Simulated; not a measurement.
# Ba2N2F2, PBE0: a self-consistent calculation at fixed positions

Program: an electronic-structure code (development build), plane waves with its own PAW datasets. The cell is a known structure type with other elements put in, at an estimated volume. It was generated, and needn't be a real material.

## Input

Lengths are in Å, energies in eV and positions fractional. Keys for the starting density, mixing and convergence are left out.

```yaml
crystal:
  lattice:
    - [3.998866, 0.0, 0.0]
    - [0.0, 3.998866, 0.0]
    - [0.0, 0.0, 6.841205]
  atoms:
    - { symbol: Ba, position: [0.25, 0.25, 0.1704] }
    - { symbol: Ba, position: [0.75, 0.75, 0.8296] }
    - { symbol: "N", position: [0.25, 0.25, 0.6522] }
    - { symbol: "N", position: [0.75, 0.75, 0.3478] }
    - { symbol: F, position: [0.75, 0.25, 0.0] }
    - { symbol: F, position: [0.25, 0.75, 0.0] }
kpoints:
  mp_grid: { grid: [3, 3, 2], shift: [0, 0, 0] }
magnetization:
  spin_polarized: false
scf:
  occupations: { method: fermi_dirac }
hamiltonian:
  pseudopotentials: { kind: paw }
  xc: pbe0
basis:
  ecutwfc: 420
```

## Result

The hybrid ran on the mesh above. Its free energy and density were then corrected to a 5×5×3 mesh, by adding the change that a PBE run showed between the two meshes.

- Free energy: -14285.1575 eV per cell, -2380.8596 eV per atom (its zero depends on the PAW datasets)
- Valence electrons: 44
- k-points at the start of the run: 6
- Spin: not polarised

Electrons near each atom are the smooth valence density's integral over a sphere (radii in Å: Ba 1.40, N 1.02, F 0.96). The spheres may overlap, only waves up to 11 Å⁻¹ are summed, and the values aren't ionic charges.

| Atom | Electrons |
|---|---|
| Ba 1 | 7.56 |
| Ba 2 | 7.56 |
| N 3 | 4.25 |
| N 4 | 4.25 |
| F 5 | 6.89 |
| F 6 | 6.89 |

Long-wave Fourier components of the smooth valence density, as its integral over the cell times exp(-iG·r), in electrons:

| h k l | d, Å | Re | Im |
|---|---|---|---|
| 0 0 1 | 6.841 | 15.4 | 0.00 |
| 0 1 1 | 3.452 | -1.65 | 0.00 |
| 0 1 -1 | 3.452 | 1.65 | 0.00 |
| 1 0 1 | 3.452 | -1.65 | 0.00 |
| 1 0 -1 | 3.452 | 1.65 | 0.00 |
| 0 0 2 | 3.421 | 4.76 | 0.00 |
| 1 1 0 | 2.828 | -1.75 | 0.00 |
| 1 -1 0 | 2.828 | 1.75 | 0.00 |
| 1 1 1 | 2.613 | 11.0 | 0.00 |
| 1 1 -1 | 2.613 | 11.0 | 0.00 |
| 1 -1 1 | 2.613 | -11.0 | 0.00 |
| 1 -1 -1 | 2.613 | -11.0 | 0.00 |
| 0 1 2 | 2.599 | -9.57 | 0.00 |
| 0 1 -2 | 2.599 | 9.57 | 0.00 |

This state isn't known to be the ground state.
